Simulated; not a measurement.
# Cr4O6, LDA +U: a self-consistent calculation at fixed positions

Program: an electronic-structure code (development build), plane waves with its own PAW datasets. The cell is strained, with displaced atoms. It was generated, and needn't be a real material.

## Input

Lengths are in Å, energies in eV and positions fractional. Keys for the starting density, mixing and convergence are left out.

```yaml
crystal:
  lattice:
    - [5.63691273, -0.09882042, -0.06139098]
    - [3.15224728, 4.38275526, -0.01183908]
    - [3.15686106, 1.58328243, 4.15951043]
  atoms:
    - { symbol: Cr, position: [0.08910836, 0.12860138, 0.1003955], spin: 0.36 }
    - { symbol: Cr, position: [0.42768894, 0.42834105, 0.37162589], spin: 0.36 }
    - { symbol: Cr, position: [0.92047667, 0.89854663, 0.88878281], spin: 0.36 }
    - { symbol: Cr, position: [0.59269392, 0.62573604, 0.57706508], spin: 0.36 }
    - { symbol: O, position: [0.74649927, 0.75474184, 0.27464145] }
    - { symbol: O, position: [0.21053243, 0.73026768, 0.79817816] }
    - { symbol: O, position: [0.78842557, 0.25183087, 0.69095711] }
    - { symbol: O, position: [0.31560032, 0.1805116, 0.73245772] }
    - { symbol: O, position: [0.7263911, 0.29627117, 0.21278801] }
    - { symbol: O, position: [0.18437609, 0.74834135, 0.32333135] }
kpoints:
  mp_grid: { grid: [4, 4, 4], shift: [0.5, 0.0, 0.0] }
magnetization:
  spin_polarized: true
scf:
  occupations: { method: fermi_dirac }
hamiltonian:
  pseudopotentials: { kind: paw }
  xc: lda
  hubbard:
    projectors: all-electron-ortho-atomic
    sites: [{ species: Cr, l: d, u_eff: 4.6 }, { species: O, l: p, u_eff: 0.0 }]
    v: [{ species: [Cr, O], l: [d, p], v: 1.24, r_cut: 1.542 }]
basis:
  ecutwfc: 420
```

## Result

- Free energy: -16585.6307 eV per cell, -1658.5631 eV per atom (its zero depends on the PAW datasets)
- Energy extrapolated to zero smearing: -16585.6005 eV per cell
- Valence electrons: 92
- k-points at the start of the run: 32
- Spin: collinear
- Total spin moment of the cell: about 4.0 μB

Electrons near each atom are the smooth valence density's integral over a sphere (radii in Å: Cr 1.40, O 0.95). The spheres may overlap, only waves up to 11 Å⁻¹ are summed, and the values aren't ionic charges. The spin moments are the program's own, from other spheres that don't overlap.

| Atom | Electrons | Spin moment, μB |
|---|---|---|
| Cr 1 | 16.56 | 1.90 |
| Cr 2 | 18.92 | -0.44 |
| Cr 3 | 18.82 | -0.30 |
| Cr 4 | 18.03 | 1.17 |
| O 5 | 6.79 | -0.01 |
| O 6 | 6.83 | 0.00 |
| O 7 | 6.23 | -0.02 |
| O 8 | 6.04 | -0.04 |
| O 9 | 6.74 | -0.02 |
| O 10 | 6.30 | -0.03 |

Long-wave Fourier components of the smooth valence density, as its integral over the cell times exp(-iG·r), in electrons:

| h k l | d, Å | Re | Im |
|---|---|---|---|
| 1 1 1 | 4.636 | -2.07 | 0.13 |
| 1 0 0 | 4.332 | 1.58 | 1.51 |
| 0 0 1 | 4.185 | -2.89 | -1.94 |
| 0 1 0 | 4.125 | -1.10 | 2.23 |
| 1 0 1 | 3.747 | 25.4 | -0.02 |
| 1 1 0 | 3.745 | 24.2 | -0.91 |
| 0 1 1 | 3.697 | 18.7 | 2.33 |
| 2 1 1 | 2.812 | -33.8 | 6.18 |
| 1 1 2 | 2.712 | -35.1 | -1.19 |
| 1 2 1 | 2.679 | -34.6 | 4.31 |
| 1 0 -1 | 2.586 | 24.4 | -4.62 |
| 1 -1 0 | 2.558 | 25.0 | -3.04 |
| 0 1 -1 | 2.511 | 24.5 | -9.83 |
| 2 1 2 | 2.379 | 3.06 | 2.00 |

This state isn't known to be the ground state.
